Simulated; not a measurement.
# Ga4Ba, a composed functional: a self-consistent calculation at fixed positions

Program: an electronic-structure code (development build), plane waves with its own PAW datasets. The cell is disordered. It was generated, and needn't be a real material.

## Input

Lengths are in Å, energies in eV and positions fractional. Keys for the starting density, mixing and convergence are left out.

```yaml
crystal:
  lattice:
    - [6.591916, 0.094262, -0.2155]
    - [-0.807234, 3.300671, 0.071974]
    - [-0.660095, 0.813881, 5.79242]
  atoms:
    - { symbol: Ga, position: [0.151003, 0.55683, 0.57186] }
    - { symbol: Ga, position: [0.967984, 0.361263, 0.166189] }
    - { symbol: Ga, position: [0.215664, 0.972746, 0.923756] }
    - { symbol: Ga, position: [0.772694, 0.772703, 0.809468] }
    - { symbol: Ba, position: [0.529641, 0.287411, 0.379516] }
kpoints:
  mp_grid: { grid: [3, 6, 3], shift: [0.5, 0.5, 0.0] }
magnetization:
  spin_polarized: false
scf:
  occupations: { method: fermi_dirac }
  lower_state_search: "off"
hamiltonian:
  pseudopotentials: { kind: paw }
  xc:
    exchange: { pbe: { weight: 1.0, kappa: 0.471, mu: 0.2051 } }
    correlation: pbe
basis:
  ecutwfc: 420
```

## Result

- Free energy: -21005.3478 eV per cell, -4201.0696 eV per atom (its zero depends on the PAW datasets)
- Energy extrapolated to zero smearing: -21005.3083 eV per cell
- Valence electrons: 62
- k-points at the start of the run: 27
- Spin: not polarised

Electrons near each atom are the smooth valence density's integral over a sphere (radii in Å: Ga 1.40, Ba 1.40). The spheres may overlap, only waves up to 11 Å⁻¹ are summed, and the values aren't ionic charges.

| Atom | Electrons |
|---|---|
| Ga 1 | 11.92 |
| Ga 2 | 11.92 |
| Ga 3 | 11.91 |
| Ga 4 | 11.79 |
| Ba 5 | 7.43 |

Long-wave Fourier components of the smooth valence density, as the integral over the cell of the density times exp(-iG·r), in electrons:

| h k l | d, Å | Re | Im |
|---|---|---|---|
| 1 0 0 | 6.392 | 15.2 | -5.70 |
| 0 0 1 | 5.756 | 4.70 | 6.28 |
| 1 0 -1 | 4.522 | 5.13 | 2.73 |
| 1 0 1 | 4.068 | 7.15 | 2.37 |
| 0 1 0 | 3.272 | -5.23 | 3.21 |
| 2 0 0 | 3.196 | -8.48 | -7.81 |
| 1 -1 0 | 3.188 | -5.17 | -2.07 |
| 1 -1 -1 | 3.067 | 2.32 | -18.9 |
| 0 1 1 | 3.056 | -5.17 | 8.03 |
| 2 0 -1 | 2.929 | -11.1 | 29.9 |
| 0 0 2 | 2.878 | -0.12 | 1.65 |
| 1 0 -2 | 2.735 | 2.32 | -4.58 |
| 1 1 0 | 2.698 | -10.1 | -2.26 |
| 2 0 1 | 2.676 | 0.01 | -13.4 |

This state isn't known to be the ground state.
